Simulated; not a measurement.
# Ta2S4, a composed functional: a self-consistent calculation at fixed positions

Program: an electronic-structure code (development build), plane waves with its own PAW datasets. The cell is strained, with displaced atoms. It was generated, and needn't be a real material.

## Input

Lengths are in Å, energies in eV and positions fractional. Keys for the starting density, mixing and convergence are left out.

```yaml
crystal:
  lattice:
    - [5.226295, 3.10493, 0.166694]
    - [-1.659313, 2.961541, 0.011563]
    - [3.578485, 0.173385, 6.057487]
  atoms:
    - { symbol: Ta, position: [0.009843, 0.979637, 0.980567] }
    - { symbol: Ta, position: [0.46903, 0.493359, 0.016312] }
    - { symbol: S, position: [0.021481, 0.648235, 0.280209] }
    - { symbol: S, position: [0.524538, 0.135096, 0.247697] }
    - { symbol: S, position: [0.469667, 0.859947, 0.747848] }
    - { symbol: S, position: [0.929795, 0.380503, 0.768435] }
kpoints:
  mp_grid: { grid: [4, 6, 3], shift: [0.5, 0.5, 0.5] }
magnetization:
  spin_polarized: false
scf:
  occupations: { method: fermi_dirac, width: 0.0298 }
  lower_state_search: "off"
hamiltonian:
  pseudopotentials: { kind: paw }
  xc:
    exchange: { pbe: { weight: 1.0, kappa: 1.156, mu: 0.2194 } }
    correlation: lyp
basis:
  ecutwfc: 420
```

## Result

- Free energy: -23481.4121 eV per cell, -3913.5687 eV per atom (its zero depends on the PAW datasets)
- Energy extrapolated to zero smearing: -23481.4051 eV per cell
- Valence electrons: 50
- k-points at the start of the run: 36
- Spin: not polarised

Electrons near each atom are the smooth valence density's integral over a sphere (radii in Å: Ta 1.40, S 1.32). The spheres may overlap, only waves up to 11 Å⁻¹ are summed, and the values aren't ionic charges.

| Atom | Electrons |
|---|---|
| Ta 1 | 11.13 |
| Ta 2 | 11.30 |
| S 3 | 5.36 |
| S 4 | 5.49 |
| S 5 | 5.49 |
| S 6 | 5.56 |

Long-wave Fourier components of the smooth valence density, as its integral over the cell times exp(-iG·r), in electrons:

| h k l | d, Å | Re | Im |
|---|---|---|---|
| 0 0 1 | 5.973 | 20.6 | 0.24 |
| 1 0 1 | 5.537 | -1.38 | -0.27 |
| 1 0 0 | 5.294 | -0.18 | -1.42 |
| 1 0 2 | 3.417 | 0.22 | 2.64 |
| 0 1 0 | 3.269 | -0.17 | 1.01 |
| 0 1 -1 | 3.260 | 0.30 | -1.23 |
| 1 0 -1 | 3.248 | 0.57 | -2.95 |
| 2 0 1 | 3.035 | 8.03 | 1.32 |
| 1 1 0 | 2.994 | 7.89 | 1.73 |
| 0 0 2 | 2.986 | 2.33 | 1.69 |
| 1 -1 1 | 2.931 | 6.91 | -0.42 |
| 2 0 2 | 2.768 | 3.61 | 1.51 |
| 1 1 1 | 2.712 | 19.1 | 1.68 |
| 1 -1 2 | 2.654 | 17.9 | -0.13 |

This state isn't known to be the ground state.
